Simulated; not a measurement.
# VBa2N6Ca, a composed functional: a self-consistent calculation at fixed positions

Program: an electronic-structure code (development build), plane waves with its own PAW datasets. The cell is a known structure type with other elements put in, at an estimated volume. It was generated, and needn't be a real material.

## Input

Lengths are in Å, energies in eV and positions fractional. Keys for the starting density, mixing and convergence are left out.

```yaml
crystal:
  lattice:
    - [0.0, 5.908879, 0.0]
    - [5.908879, 0.0, 0.0]
    - [2.954439, 2.954439, -4.196576]
  atoms:
    - { symbol: V, position: [0.0, 0.0, 0.0] }
    - { symbol: Ba, position: [0.75, 0.25, 0.5] }
    - { symbol: Ba, position: [0.25, 0.75, 0.5] }
    - { symbol: "N", position: [0.257, 0.212, 0.0] }
    - { symbol: "N", position: [0.212, 0.743, 0.0] }
    - { symbol: "N", position: [0.743, 0.788, 0.0] }
    - { symbol: "N", position: [0.788, 0.257, 0.0] }
    - { symbol: "N", position: [0.231, 0.231, 0.538] }
    - { symbol: "N", position: [0.769, 0.769, 0.462] }
    - { symbol: Ca, position: [0.5, 0.5, 0.0] }
kpoints:
  mp_grid: { grid: [2, 2, 3], shift: [0, 0, 0] }
magnetization:
  spin_polarized: false
scf:
  occupations: { method: fermi_dirac }
hamiltonian:
  pseudopotentials: { kind: paw }
  xc:
    exchange: hjs_pbesol
    correlation: pbesol
    exx: { coeff: 0.286, omega: 0.221 }
basis:
  ecutwfc: 420
```

## Result

The hybrid ran on the mesh above. Its free energy and density were then corrected to a 4×4×4 mesh, by adding the change that a PBEsol run showed between the two meshes.

- Free energy: -18760.8784 eV per cell, -1876.0878 eV per atom (its zero depends on the PAW datasets)
- Valence electrons: 73
- k-points at the start of the run: 8
- Spin: not polarised

Electrons near each atom are the smooth valence density's integral over a sphere (radii in Å: V 1.40, Ba 1.40, N 1.02, Ca 1.40). The spheres may overlap, only waves up to 11 Å⁻¹ are summed, and the values aren't ionic charges.

| Atom | Electrons |
|---|---|
| V 1 | 13.42 |
| Ba 2 | 7.39 |
| Ba 3 | 7.39 |
| N 4 | 4.58 |
| N 5 | 4.59 |
| N 6 | 4.58 |
| N 7 | 4.59 |
| N 8 | 4.60 |
| N 9 | 4.60 |
| Ca 10 | 9.11 |

Long-wave Fourier components of the smooth valence density, as its integral over the cell times exp(-iG·r), in electrons:

| h k l | d, Å | Re | Im |
|---|---|---|---|
| 0 1 1 | 4.832 | 5.50 | 0.00 |
| 1 0 1 | 4.832 | 5.50 | 0.00 |
| 0 1 0 | 4.832 | 5.50 | 0.00 |
| 1 0 0 | 4.832 | 5.50 | 0.00 |
| 0 0 1 | 4.197 | 14.6 | 0.00 |
| 1 1 1 | 4.178 | 14.2 | 0.00 |
| 1 -1 0 | 4.178 | 14.2 | 0.00 |
| 1 -1 1 | 2.961 | 13.8 | 0.00 |
| 1 -1 -1 | 2.961 | 13.8 | 0.00 |
| 1 1 0 | 2.961 | 13.8 | 0.00 |
| 1 1 2 | 2.961 | 13.8 | 0.00 |
| 0 2 1 | 2.954 | 14.5 | 0.00 |
| 2 0 1 | 2.954 | 14.5 | 0.00 |
| 0 1 -1 | 2.529 | 1.33 | 0.00 |

This state isn't known to be the ground state.
